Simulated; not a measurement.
# Ca2Ni2Si2H2, PBEsol with spin-orbit coupling: a self-consistent calculation at fixed positions

Program: an electronic-structure code (development build), plane waves with its own PAW datasets. The cell is a known structure type with other elements put in, then strained and with its atoms displaced. It was generated, and needn't be a real material.

## Input

Lengths are in Å, energies in eV and positions fractional. Keys for the starting density, mixing and convergence are left out.

```yaml
crystal:
  lattice:
    - [3.952881, 0.00405, 0.013234]
    - [0.00405, 3.967039, 0.018318]
    - [0.025667, 0.035526, 7.630298]
  atoms:
    - { symbol: Ca, position: [0.242812, 0.241977, 0.146384] }
    - { symbol: Ca, position: [0.725156, 0.734468, 0.849383] }
    - { symbol: Ni, position: [0.736589, 0.259887, 0.50066], spin: 2, spin_axis: [0.00336, 0.00466, 0.99998] }
    - { symbol: Ni, position: [0.25277, 0.775466, 0.507485], spin: 2, spin_axis: [0.00336, 0.00466, 0.99998] }
    - { symbol: Si, position: [0.24761, 0.265413, 0.669523] }
    - { symbol: Si, position: [0.737791, 0.739761, 0.344306] }
    - { symbol: H, position: [0.730142, 0.251218, 0.011811] }
    - { symbol: H, position: [0.260705, 0.746252, 0.999755] }
kpoints:
  mp_grid: { grid: [5, 5, 3], shift: [0.0, 0.0, 0.0] }
magnetization:
  noncollinear: true
  spin_orbit: true
scf:
  occupations: { method: fermi_dirac }
hamiltonian:
  pseudopotentials: { kind: paw_fr }
  xc: pbesol
basis:
  ecutwfc: 420
```

## Result

- Free energy: -16476.7062 eV per cell, -2059.5883 eV per atom (its zero depends on the PAW datasets)
- Energy extrapolated to zero smearing: -16476.6453 eV per cell
- Valence electrons: 66
- k-points at the start of the run: 75
- Spin: spinor wavefunctions, with every site's spin moment under 0.01 μB

Electrons near each atom are the smooth valence density's integral over a sphere (radii in Å: Ca 1.40, Ni 1.38, Si 1.40, H 0.66). The spheres may overlap, only waves up to 11 Å⁻¹ are summed, and the values aren't ionic charges.

| Atom | Electrons |
|---|---|
| Ca 1 | 8.50 |
| Ca 2 | 8.52 |
| Ni 3 | 17.85 |
| Ni 4 | 17.84 |
| Si 5 | 3.43 |
| Si 6 | 3.46 |
| H 7 | 0.65 |
| H 8 | 0.65 |

Long-wave Fourier components of the smooth valence density, as its integral over the cell times exp(-iG·r), in electrons:

| h k l | d, Å | Re | Im |
|---|---|---|---|
| 0 0 1 | 7.630 | -25.2 | 1.10 |
| 0 1 0 | 3.967 | 0.80 | -0.19 |
| 1 0 0 | 3.953 | -2.61 | -0.14 |
| 0 0 2 | 3.815 | 26.1 | -1.62 |
| 0 1 1 | 3.533 | -9.70 | -0.81 |
| 1 0 1 | 3.519 | -5.81 | -1.19 |
| 0 1 -1 | 3.506 | 6.73 | 0.62 |
| 1 0 -1 | 3.500 | 7.75 | 0.66 |
| 1 1 0 | 2.803 | 15.5 | -3.88 |
| 1 -1 0 | 2.797 | -15.2 | -3.44 |
| 0 1 2 | 2.763 | -8.98 | -1.24 |
| 1 0 2 | 2.754 | -13.6 | -1.13 |
| 0 1 -2 | 2.737 | 11.6 | 0.58 |
| 1 0 -2 | 2.736 | 10.9 | 0.89 |

This state isn't known to be the ground state.
